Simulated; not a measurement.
# SeTl2Cl6, r2SCAN: a self-consistent calculation at fixed positions

Program: an electronic-structure code (development build), plane waves with its own PAW datasets. The cell is a known structure type with other elements put in, then strained and with its atoms displaced. It was generated, and needn't be a real material.

## Input

Lengths are in Å, energies in eV and positions fractional. Keys for the starting density, mixing and convergence are left out.

```yaml
crystal:
  lattice:
    - [-0.025231, 5.016554, 4.937288]
    - [5.198024, -0.057445, 4.969502]
    - [5.065177, 4.915921, 0.075402]
  atoms:
    - { symbol: Se, position: [0.003833, 0.994343, 0.00243] }
    - { symbol: Tl, position: [0.244769, 0.253387, 0.245957] }
    - { symbol: Tl, position: [0.754967, 0.75185, 0.761491] }
    - { symbol: Cl, position: [0.756901, 0.247191, 0.246677] }
    - { symbol: Cl, position: [0.234458, 0.764619, 0.242446] }
    - { symbol: Cl, position: [0.249794, 0.75116, 0.759553] }
    - { symbol: Cl, position: [0.75226, 0.246987, 0.745151] }
    - { symbol: Cl, position: [0.243638, 0.25266, 0.74844] }
    - { symbol: Cl, position: [0.761986, 0.763465, 0.236877] }
kpoints:
  mp_grid: { grid: [3, 3, 3], shift: [0.0, 0.5, 0.5] }
magnetization:
  spin_polarized: false
scf:
  occupations: { method: fermi_dirac }
  lower_state_search: "off"
hamiltonian:
  pseudopotentials: { kind: paw }
  xc: r2scan
basis:
  ecutwfc: 500
```

## Result

- Free energy: -34903.6201 eV per cell, -3878.1800 eV per atom (its zero depends on the PAW datasets)
- Energy extrapolated to zero smearing: -34903.6201 eV per cell
- Valence electrons: 84
- k-points at the start of the run: 14
- Spin: not polarised

Electrons near each atom are the smooth valence density's integral over a sphere (radii in Å: Se 1.40, Tl 1.40, Cl 1.28). The spheres may overlap, only waves up to 11 Å⁻¹ are summed, and the values aren't ionic charges.

| Atom | Electrons |
|---|---|
| Se 1 | 14.75 |
| Tl 2 | 11.08 |
| Tl 3 | 11.08 |
| Cl 4 | 6.12 |
| Cl 5 | 6.17 |
| Cl 6 | 6.13 |
| Cl 7 | 6.14 |
| Cl 8 | 6.16 |
| Cl 9 | 6.19 |

Long-wave Fourier components of the smooth valence density, as its integral over the cell times exp(-iG·r), in electrons:

| h k l | d, Å | Re | Im |
|---|---|---|---|
| 0 1 0 | 5.874 | 15.0 | 0.32 |
| 1 0 0 | 5.826 | 16.2 | -0.28 |
| 1 1 1 | 5.790 | 13.4 | -0.01 |
| 0 0 1 | 5.674 | 15.8 | -0.12 |
| 0 1 1 | 5.141 | 4.41 | 1.21 |
| 1 0 1 | 4.993 | 4.46 | -1.10 |
| 1 1 0 | 4.915 | 4.43 | 1.09 |
| 1 -1 0 | 3.639 | 19.4 | -0.59 |
| 1 2 1 | 3.592 | 19.2 | 0.44 |
| 1 1 2 | 3.527 | 18.9 | -1.25 |
| 2 1 1 | 3.519 | 19.0 | -1.80 |
| 1 0 -1 | 3.515 | 19.0 | 0.86 |
| 0 1 -1 | 3.487 | 19.0 | 2.35 |
| 0 2 1 | 3.122 | 10.8 | 0.56 |

This state isn't known to be the ground state.
